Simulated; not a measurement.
# Ta2N2H2, r2SCAN: a self-consistent calculation at fixed positions

Program: an electronic-structure code (development build), plane waves with its own PAW datasets. The cell is a known structure type with other elements put in, then strained and with its atoms displaced. It was generated, and needn't be a real material.

## Input

Lengths are in Å, energies in eV and positions fractional. Keys for the starting density, mixing and convergence are left out.

```yaml
crystal:
  lattice:
    - [3.338908, 0.023613, 0.014108]
    - [0.019541, 2.706545, -0.045092]
    - [0.027962, -0.107997, 6.729609]
  atoms:
    - { symbol: Ta, position: [0.961409, 0.956307, 0.329454] }
    - { symbol: Ta, position: [0.504326, 0.512434, 0.67318] }
    - { symbol: "N", position: [0.994535, 0.016823, 0.930649] }
    - { symbol: "N", position: [0.505201, 0.552504, 0.029713] }
    - { symbol: H, position: [0.973082, 0.450993, 0.08747] }
    - { symbol: H, position: [0.472693, 0.032716, 0.906886] }
kpoints:
  mp_grid: { grid: [5, 7, 3], shift: [0.0, 0.0, 0.0] }
magnetization:
  spin_polarized: false
scf:
  occupations: { method: gaussian, width: 0.1094 }
  lower_state_search: "off"
hamiltonian:
  pseudopotentials: { kind: paw }
  xc: r2scan
basis:
  ecutwfc: 500
```

## Result

- Free energy: -20681.3100 eV per cell, -3446.8850 eV per atom (its zero depends on the PAW datasets)
- Energy extrapolated to zero smearing: -20681.2987 eV per cell
- Valence electrons: 38
- k-points at the start of the run: 53
- Spin: not polarised

Electrons near each atom are the smooth valence density's integral over a sphere (radii in Å: Ta 1.40, N 1.02, H 0.66). The spheres may overlap, only waves up to 11 Å⁻¹ are summed, and the values aren't ionic charges.

| Atom | Electrons |
|---|---|
| Ta 1 | 11.07 |
| Ta 2 | 11.12 |
| N 3 | 4.55 |
| N 4 | 4.58 |
| H 5 | 0.60 |
| H 6 | 0.63 |

Long-wave Fourier components of the smooth valence density, as its integral over the cell times exp(-iG·r), in electrons:

| h k l | d, Å | Re | Im |
|---|---|---|---|
| 0 0 1 | 6.727 | -0.37 | 1.20 |
| 0 0 2 | 3.363 | -1.80 | 1.61 |
| 1 0 0 | 3.339 | -0.21 | 2.22 |
| 1 0 1 | 3.001 | 1.05 | -10.6 |
| 1 0 -1 | 2.980 | -1.52 | 9.22 |
| 0 1 0 | 2.705 | -0.12 | 2.35 |
| 0 1 -1 | 2.539 | -1.23 | 6.09 |
| 0 1 1 | 2.482 | 0.99 | -6.73 |
| 1 0 2 | 2.380 | -1.28 | 9.40 |
| 1 0 -2 | 2.359 | 0.23 | -10.3 |
| 0 0 3 | 2.242 | 11.1 | 0.77 |
| 0 1 -2 | 2.143 | -0.14 | -9.71 |
| 1 1 0 | 2.117 | 10.5 | 0.37 |
| 1 -1 0 | 2.087 | 10.8 | 0.92 |

This state isn't known to be the ground state.
